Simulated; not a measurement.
# Pt2Tl3, r2SCAN: a self-consistent calculation at fixed positions

Program: an electronic-structure code (development build), plane waves with its own PAW datasets. The cell is a crystal's, with a point defect. It was generated, and needn't be a real material.

## Input

Lengths are in Å, energies in eV and positions fractional. Keys for the starting density, mixing and convergence are left out.

```yaml
crystal:
  lattice:
    - [-0.017983, 0.053413, 5.628814]
    - [3.460906, -3.52838, 2.770646]
    - [3.289014, 3.338505, -2.792691]
  atoms:
    - { symbol: Pt, position: [0.179001, 0.997215, 0.877769] }
    - { symbol: Pt, position: [0.733461, 0.034804, 0.032724] }
    - { symbol: Tl, position: [0.695398, 0.487997, 0.809994] }
    - { symbol: Tl, position: [0.097435, 0.161524, 0.425786] }
    - { symbol: Tl, position: [0.351721, 0.512542, 0.242018] }
kpoints:
  mp_grid: { grid: [4, 4, 4], shift: [0.0, 0.5, 0.0] }
magnetization:
  spin_polarized: false
scf:
  occupations: { method: fermi_dirac }
  lower_state_search: "off"
hamiltonian:
  pseudopotentials: { kind: paw }
  xc: r2scan
basis:
  ecutwfc: 500
```

## Result

- Free energy: -59447.3110 eV per cell, -11889.4622 eV per atom (its zero depends on the PAW datasets)
- Energy extrapolated to zero smearing: -59447.2769 eV per cell
- Valence electrons: 75
- k-points at the start of the run: 32
- Spin: not polarised

Electrons near each atom are the smooth valence density's integral over a sphere (radii in Å: Pt 1.40, Tl 1.40). The spheres may overlap, only waves up to 11 Å⁻¹ are summed, and the values aren't ionic charges.

| Atom | Electrons |
|---|---|
| Pt 1 | 16.90 |
| Pt 2 | 17.04 |
| Tl 3 | 11.35 |
| Tl 4 | 11.55 |
| Tl 5 | 11.30 |

Long-wave Fourier components of the smooth valence density, as its integral over the cell times exp(-iG·r), in electrons:

| h k l | d, Å | Re | Im |
|---|---|---|---|
| 0 1 0 | 4.966 | 14.8 | -11.5 |
| 0 0 1 | 4.698 | 20.1 | 2.12 |
| 1 0 0 | 4.405 | 3.57 | -2.76 |
| 1 0 -1 | 4.333 | 1.04 | 8.45 |
| 1 1 -1 | 4.325 | -14.1 | 8.41 |
| 1 1 0 | 4.309 | 17.2 | -9.31 |
| 0 1 -1 | 3.456 | 16.0 | -1.37 |
| 0 1 1 | 3.371 | 10.8 | 7.83 |
| 2 1 -1 | 2.814 | -2.14 | -2.27 |
| 1 -1 0 | 2.770 | 11.9 | 2.18 |
| 1 -1 -1 | 2.730 | -24.5 | -0.61 |
| 1 2 -1 | 2.724 | 12.8 | 0.57 |
| 1 2 0 | 2.699 | -4.97 | -1.28 |
| 1 0 1 | 2.668 | -6.82 | 10.6 |

This state isn't known to be the ground state.
